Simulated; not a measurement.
# NaScSe2, PBE: a self-consistent calculation at fixed positions

Program: an electronic-structure code (development build), plane waves with its own PAW datasets. The cell is disordered. It was generated, and needn't be a real material.

## Input

Lengths are in Å, energies in eV and positions fractional. Keys for the starting density, mixing and convergence are left out.

```yaml
crystal:
  lattice:
    - [4.3296, 0.25752, -0.359015]
    - [0.738474, 4.300789, 0.291629]
    - [-0.190987, 0.314972, 5.174184]
  atoms:
    - { symbol: Na, position: [0.072228, 0.417244, 0.472289] }
    - { symbol: Sc, position: [0.277969, 0.913322, 0.076915] }
    - { symbol: Se, position: [0.790482, 0.474505, 0.938279] }
    - { symbol: Se, position: [0.686851, 0.030337, 0.683356] }
kpoints:
  mp_grid: { grid: [4, 4, 4], shift: [0.5, 0.0, 0.0] }
magnetization:
  spin_polarized: false
scf:
  occupations: { method: fermi_dirac }
  lower_state_search: "off"
hamiltonian:
  pseudopotentials: { kind: paw }
  xc: pbe
basis:
  ecutwfc: 420
```

## Result

- Free energy: -14561.7184 eV per cell, -3640.4296 eV per atom (its zero depends on the PAW datasets)
- Energy extrapolated to zero smearing: -14561.6781 eV per cell
- Valence electrons: 52
- k-points at the start of the run: 32
- Spin: not polarised

Electrons near each atom are the smooth valence density's integral over a sphere (radii in Å: Na 1.40, Sc 1.40, Se 1.40). The spheres may overlap, only waves up to 11 Å⁻¹ are summed, and the values aren't ionic charges.

| Atom | Electrons |
|---|---|
| Na 1 | 8.37 |
| Sc 2 | 9.34 |
| Se 3 | 15.12 |
| Se 4 | 15.09 |

Long-wave Fourier components of the smooth valence density, as its integral over the cell times exp(-iG·r), in electrons:

| h k l | d, Å | Re | Im |
|---|---|---|---|
| 0 0 1 | 5.094 | 7.10 | 12.4 |
| 0 1 0 | 4.217 | 0.20 | -4.20 |
| 1 0 0 | 4.199 | 3.59 | 13.5 |
| 0 1 1 | 3.518 | -0.43 | 10.4 |
| 1 0 -1 | 3.502 | 15.4 | 6.70 |
| 1 1 0 | 3.408 | -7.99 | -7.12 |
| 0 1 -1 | 3.033 | -7.39 | 1.12 |
| 1 0 1 | 3.030 | -19.0 | -0.37 |
| 1 1 1 | 2.836 | 0.19 | -20.6 |
| 1 1 -1 | 2.830 | 16.3 | -16.1 |
| 1 -1 0 | 2.675 | -16.9 | 0.17 |
| 1 -1 -1 | 2.576 | 3.83 | -16.0 |
| 0 0 2 | 2.547 | 9.41 | -2.89 |
| 0 1 2 | 2.341 | -11.7 | -19.2 |

This state isn't known to be the ground state.
